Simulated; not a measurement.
# YNb2, PBE: a self-consistent calculation at fixed positions

Program: an electronic-structure code (development build), plane waves with its own PAW datasets. The cell is a known structure type with other elements put in, then strained and with its atoms displaced. It was generated, and needn't be a real material.

## Input

Lengths are in Å, energies in eV and positions fractional. Keys for the starting density, mixing and convergence are left out.

```yaml
crystal:
  lattice:
    - [2.273465, 3.959499, 0.031931]
    - [-2.272833, 3.959134, 0.034262]
    - [-0.00164, 0.02688, 3.196754]
  atoms:
    - { symbol: "Y", position: [0.018945, 0.993244, 0.981513] }
    - { symbol: Nb, position: [0.346122, 0.30163, 0.525619] }
    - { symbol: Nb, position: [0.660273, 0.677943, 0.497927] }
kpoints:
  mp_grid: { grid: [5, 5, 6], shift: [0.5, 0.5, 0.5] }
magnetization:
  spin_polarized: false
scf:
  occupations: { method: fermi_dirac }
  lower_state_search: "off"
hamiltonian:
  pseudopotentials: { kind: paw }
  xc: pbe
basis:
  ecutwfc: 420
```

## Result

- Free energy: -12951.5435 eV per cell, -4317.1812 eV per atom (its zero depends on the PAW datasets)
- Energy extrapolated to zero smearing: -12951.4981 eV per cell
- Valence electrons: 37
- k-points at the start of the run: 75
- Spin: not polarised

Electrons near each atom are the smooth valence density's integral over a sphere (radii in Å: Y 1.40, Nb 1.40). The spheres may overlap, only waves up to 11 Å⁻¹ are summed, and the values aren't ionic charges.

| Atom | Electrons |
|---|---|
| Y 1 | 9.25 |
| Nb 2 | 11.69 |
| Nb 3 | 11.69 |

Long-wave Fourier components of the smooth valence density, as its integral over the cell times exp(-iG·r), in electrons:

| h k l | d, Å | Re | Im |
|---|---|---|---|
| 1 1 0 | 3.959 | -2.97 | -0.98 |
| 1 0 0 | 3.943 | -2.79 | -0.64 |
| 0 1 0 | 3.942 | 0.32 | -0.13 |
| 0 0 1 | 3.196 | -8.92 | 1.73 |
| 1 1 1 | 2.508 | 9.49 | 0.01 |
| 0 1 1 | 2.494 | 8.97 | 0.61 |
| 1 0 1 | 2.492 | 10.8 | -0.64 |
| 1 0 -1 | 2.474 | 9.05 | -0.67 |
| 0 1 -1 | 2.472 | 7.16 | 0.13 |
| 1 1 -1 | 2.467 | 10.7 | 0.02 |
| 2 1 0 | 2.283 | 12.9 | -0.47 |
| 1 2 0 | 2.282 | 12.6 | 0.85 |
| 1 -1 0 | 2.273 | 12.5 | -1.34 |
| 2 2 0 | 1.979 | 0.21 | -0.62 |

This state isn't known to be the ground state.
